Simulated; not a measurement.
# H8N4Na4, a composed functional: a self-consistent calculation at fixed positions

Program: an electronic-structure code (development build), plane waves with its own PAW datasets. The cell is strained, with displaced atoms. It was generated, and needn't be a real material.

## Input

Lengths are in Å, energies in eV and positions fractional. Keys for the starting density, mixing and convergence are left out.

```yaml
crystal:
  lattice:
    - [-4.532693, 0.000489, 4.06346]
    - [4.534728, -0.000492, 4.065718]
    - [0.000444, 5.293974, 4.064587]
  atoms:
    - { symbol: H, position: [0.332097, 0.411769, 0.888686] }
    - { symbol: H, position: [0.304385, 0.222324, 0.11242] }
    - { symbol: H, position: [0.584766, 0.669293, 0.114171] }
    - { symbol: H, position: [0.785633, 0.700903, 0.882792] }
    - { symbol: H, position: [0.418604, 0.835286, 0.61973] }
    - { symbol: H, position: [0.452957, 0.031205, 0.390969] }
    - { symbol: H, position: [0.165028, 0.580438, 0.386323] }
    - { symbol: H, position: [0.97288, 0.546614, 0.615232] }
    - { symbol: "N", position: [0.237224, 0.234955, 0.998249] }
    - { symbol: "N", position: [0.760669, 0.760419, 0.004184] }
    - { symbol: "N", position: [0.513871, 0.018608, 0.49629] }
    - { symbol: "N", position: [0.987501, 0.484276, 0.499087] }
    - { symbol: Na, position: [0.849455, 0.855256, 0.29161] }
    - { symbol: Na, position: [0.149088, 0.142714, 0.710966] }
    - { symbol: Na, position: [0.894242, 0.392377, 0.21088] }
    - { symbol: Na, position: [0.604911, 0.1073, 0.785855] }
kpoints:
  mp_grid: { grid: [4, 4, 4], shift: [0.5, 0.5, 0.0] }
magnetization:
  spin_polarized: false
scf:
  occupations: { method: fermi_dirac }
  lower_state_search: "off"
hamiltonian:
  pseudopotentials: { kind: paw }
  xc: { exchange: r2scan, correlation: pbesol }
basis:
  ecutwfc: 500
```

## Result

- Free energy: -7640.3521 eV per cell, -477.5220 eV per atom (its zero depends on the PAW datasets)
- Energy extrapolated to zero smearing: -7640.3521 eV per cell
- Valence electrons: 64
- k-points at the start of the run: 32
- Spin: not polarised

Electrons near each atom are the smooth valence density's integral over a sphere (radii in Å: H 0.66, N 1.02, Na 1.40). The spheres may overlap, only waves up to 11 Å⁻¹ are summed, and the values aren't ionic charges.

| Atom | Electrons |
|---|---|
| H 1 | 1.12 |
| H 2 | 1.05 |
| H 3 | 1.13 |
| H 4 | 1.06 |
| H 5 | 1.03 |
| H 6 | 1.24 |
| H 7 | 1.10 |
| H 8 | 1.08 |
| N 9 | 5.38 |
| N 10 | 5.39 |
| N 11 | 5.43 |
| N 12 | 5.38 |
| Na 13 | 8.32 |
| Na 14 | 8.33 |
| Na 15 | 8.33 |
| Na 16 | 8.32 |

Long-wave Fourier components of the smooth valence density, as its integral over the cell times exp(-iG·r), in electrons:

| h k l | d, Å | Re | Im |
|---|---|---|---|
| 0 0 1 | 5.294 | -0.27 | -0.09 |
| 0 1 0 | 5.256 | 9.22 | -9.56 |
| 0 1 1 | 5.255 | 9.05 | 9.37 |
| 1 0 1 | 5.254 | 9.76 | -9.30 |
| 1 0 0 | 5.253 | 8.67 | 9.24 |
| 1 -1 0 | 4.534 | -0.03 | -0.12 |
| 1 1 1 | 4.065 | 0.04 | -0.29 |
| 1 -1 1 | 3.444 | 13.4 | -0.04 |
| 1 -1 -1 | 3.443 | 12.0 | -0.08 |
| 1 1 0 | 3.224 | -24.7 | -0.04 |
| 1 1 2 | 3.224 | -24.2 | -0.15 |
| 0 1 -1 | 3.049 | -12.0 | -11.5 |
| 0 1 2 | 3.049 | -11.8 | 11.7 |
| 1 0 2 | 3.049 | -11.2 | -11.6 |

This state isn't known to be the ground state.
